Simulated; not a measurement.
# Mn2Ag2O4, PBE with spin-orbit coupling: a self-consistent calculation at fixed positions

Program: an electronic-structure code (development build), plane waves with its own PAW datasets. The cell is a known structure type with other elements put in, at an estimated volume. It was generated, and needn't be a real material.

## Input

Lengths are in Å, energies in eV and positions fractional. Keys for the starting density, mixing and convergence are left out.

```yaml
crystal:
  lattice:
    - [1.48393038, 2.57024293, 0.0]
    - [-1.48392938, 0.85675095, 6.18345756]
    - [2.96785976, -1.71349198, 6.18345756]
  atoms:
    - { symbol: Mn, position: [0.0, 0.0, 0.5], spin: 4.5, spin_axis: [0.41981, -0.24237, 0.87465] }
    - { symbol: Mn, position: [0.5, 0.5, 0.0], spin: 4.5, spin_axis: [0.41981, -0.24237, 0.87465] }
    - { symbol: Ag, position: [0.0, 0.0, 0.0] }
    - { symbol: Ag, position: [0.5, 0.5, 0.5] }
    - { symbol: O, position: [0.0, 0.231, 0.1155] }
    - { symbol: O, position: [0.5, 0.731, 0.6155] }
    - { symbol: O, position: [0.0, 0.769, 0.8845] }
    - { symbol: O, position: [0.5, 0.269, 0.3845] }
kpoints:
  mp_grid: { grid: [6, 4, 4], shift: [0.0, 0.0, 0.5] }
magnetization:
  noncollinear: true
  spin_orbit: true
scf:
  occupations: { method: cold, width: 0.1511 }
hamiltonian:
  pseudopotentials: { kind: paw_fr }
  xc: pbe
basis:
  ecutwfc: 420
```

## Result

- Free energy: -25252.1802 eV per cell, -3156.5225 eV per atom (its zero depends on the PAW datasets)
- Energy extrapolated to zero smearing: -25252.1770 eV per cell
- Valence electrons: 92
- k-points at the start of the run: 48
- Spin: spinor wavefunctions
- Total spin moment of the cell: about (4.1, -2.4, 0.3) μB

Electrons near each atom are the smooth valence density's integral over a sphere (radii in Å: Mn 1.40, Ag 1.40, O 0.95). The spheres may overlap, only waves up to 11 Å⁻¹ are summed, and the values aren't ionic charges. The spin moments are the program's own, under a smooth weight round each atom that overlaps its neighbours', so an atom can show some of a neighbour's spin and they needn't add up to the total.

| Atom | Electrons | Spin moment (x, y, z), μB |
|---|---|---|
| Mn 1 | 15.44 | 1.91, -1.10, 0.12 |
| Mn 2 | 15.44 | 1.91, -1.10, 0.12 |
| Ag 3 | 18.08 | -0.01, 0.01, 0.00 |
| Ag 4 | 18.08 | -0.01, 0.01, 0.00 |
| O 5 | 5.71 | 0.26, -0.15, 0.02 |
| O 6 | 5.71 | 0.26, -0.15, 0.02 |
| O 7 | 5.71 | 0.26, -0.15, 0.02 |
| O 8 | 5.71 | 0.26, -0.15, 0.02 |

Long-wave Fourier components of the smooth valence density, as its integral over the cell times exp(-iG·r), in electrons:

| h k l | d, Å | Re | Im |
|---|---|---|---|
| 0 1 1 | 6.184 | -5.58 | 0.00 |
| 0 2 2 | 3.092 | 40.4 | 0.00 |
| 1 0 -1 | 2.546 | 15.2 | 0.00 |
| 1 0 1 | 2.546 | 15.2 | 0.00 |
| 0 1 -1 | 2.546 | 15.2 | 0.00 |
| 1 1 0 | 2.477 | 41.4 | 0.00 |
| 1 -1 0 | 2.477 | 41.4 | 0.00 |
| 0 0 2 | 2.477 | 41.4 | 0.00 |
| 1 1 2 | 2.248 | 22.6 | 0.00 |
| 0 2 0 | 2.248 | 22.6 | 0.00 |
| 1 -1 -2 | 2.248 | 22.6 | 0.00 |
| 1 2 1 | 2.113 | -9.18 | 0.00 |
| 1 -2 -1 | 2.113 | -9.18 | 0.00 |
| 0 1 3 | 2.113 | -9.17 | 0.00 |

This state isn't known to be the ground state.
